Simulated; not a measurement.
# Ba2F6DySb, PBE: a self-consistent calculation at fixed positions

Program: an electronic-structure code (development build), plane waves with its own PAW datasets. The cell is a known structure type with other elements put in, at an estimated volume. It was generated, and needn't be a real material.

## Input

Lengths are in Å, energies in eV and positions fractional. Keys for the starting density, mixing and convergence are left out.

```yaml
crystal:
  lattice:
    - [0.0, 4.38936754, 4.38936754]
    - [4.38936754, 0.0, 4.38936754]
    - [4.38936754, 4.38936754, 0.0]
  atoms:
    - { symbol: Ba, position: [0.25, 0.25, 0.25] }
    - { symbol: Ba, position: [0.75, 0.75, 0.75] }
    - { symbol: F, position: [0.765, 0.235, 0.235] }
    - { symbol: F, position: [0.235, 0.765, 0.235] }
    - { symbol: F, position: [0.235, 0.765, 0.765] }
    - { symbol: F, position: [0.765, 0.235, 0.765] }
    - { symbol: F, position: [0.235, 0.235, 0.765] }
    - { symbol: F, position: [0.765, 0.765, 0.235] }
    - { symbol: Dy, position: [0.5, 0.5, 0.5] }
    - { symbol: Sb, position: [0.0, 0.0, 0.0] }
kpoints:
  mp_grid: { grid: [4, 4, 4], shift: [0.0, 0.0, 0.0] }
magnetization:
  spin_polarized: true
scf:
  occupations: { method: fermi_dirac }
hamiltonian:
  pseudopotentials: { kind: paw }
  xc: pbe
basis:
  ecutwfc: 420
```

## Result

- Free energy: -33842.3936 eV per cell, -3384.2394 eV per atom (its zero depends on the PAW datasets)
- Energy extrapolated to zero smearing: -33842.2553 eV per cell
- Valence electrons: 97
- k-points at the start of the run: 36 (the crystal's symmetry wasn't imposed)
- Spin: collinear
- Total spin moment of the cell: about 4.3 μB

Electrons near each atom are the smooth valence density's integral over a sphere (radii in Å: Ba 1.40, F 0.96, Dy 1.40, Sb 1.40). The spheres may overlap, only waves up to 11 Å⁻¹ are summed, and the values aren't ionic charges. The spin moments are the program's own, from other spheres that don't overlap.

| Atom | Electrons | Spin moment, μB |
|---|---|---|
| Ba 1 | 7.45 | 0.00 |
| Ba 2 | 7.45 | 0.00 |
| F 3 | 6.75 | 0.00 |
| F 4 | 6.75 | 0.00 |
| F 5 | 6.75 | 0.00 |
| F 6 | 6.75 | 0.00 |
| F 7 | 6.75 | 0.00 |
| F 8 | 6.75 | 0.00 |
| Dy 9 | 18.04 | 4.19 |
| Sb 10 | 13.58 | 0.00 |

Long-wave Fourier components of the smooth valence density, as its integral over the cell times exp(-iG·r), in electrons:

| h k l | d, Å | Re | Im |
|---|---|---|---|
| 0 0 1 | 5.068 | -0.91 | 0.00 |
| 0 1 0 | 5.068 | -0.92 | 0.00 |
| 1 0 0 | 5.068 | -0.91 | 0.00 |
| 1 1 1 | 5.068 | -0.91 | 0.00 |
| 0 1 1 | 4.389 | 28.1 | 0.00 |
| 1 0 1 | 4.389 | 28.1 | 0.00 |
| 1 1 0 | 4.389 | 28.1 | 0.00 |
| 0 1 -1 | 3.104 | 18.7 | 0.00 |
| 1 0 -1 | 3.104 | 18.6 | 0.00 |
| 1 1 2 | 3.104 | 18.6 | 0.00 |
| 1 2 1 | 3.104 | 18.7 | 0.00 |
| 1 -1 0 | 3.104 | 18.7 | 0.00 |
| 2 1 1 | 3.104 | 18.6 | 0.00 |
| 0 1 2 | 2.647 | -4.60 | 0.00 |

This state isn't known to be the ground state. An open f shell has many self-consistent states, and a run often ends in a higher one.
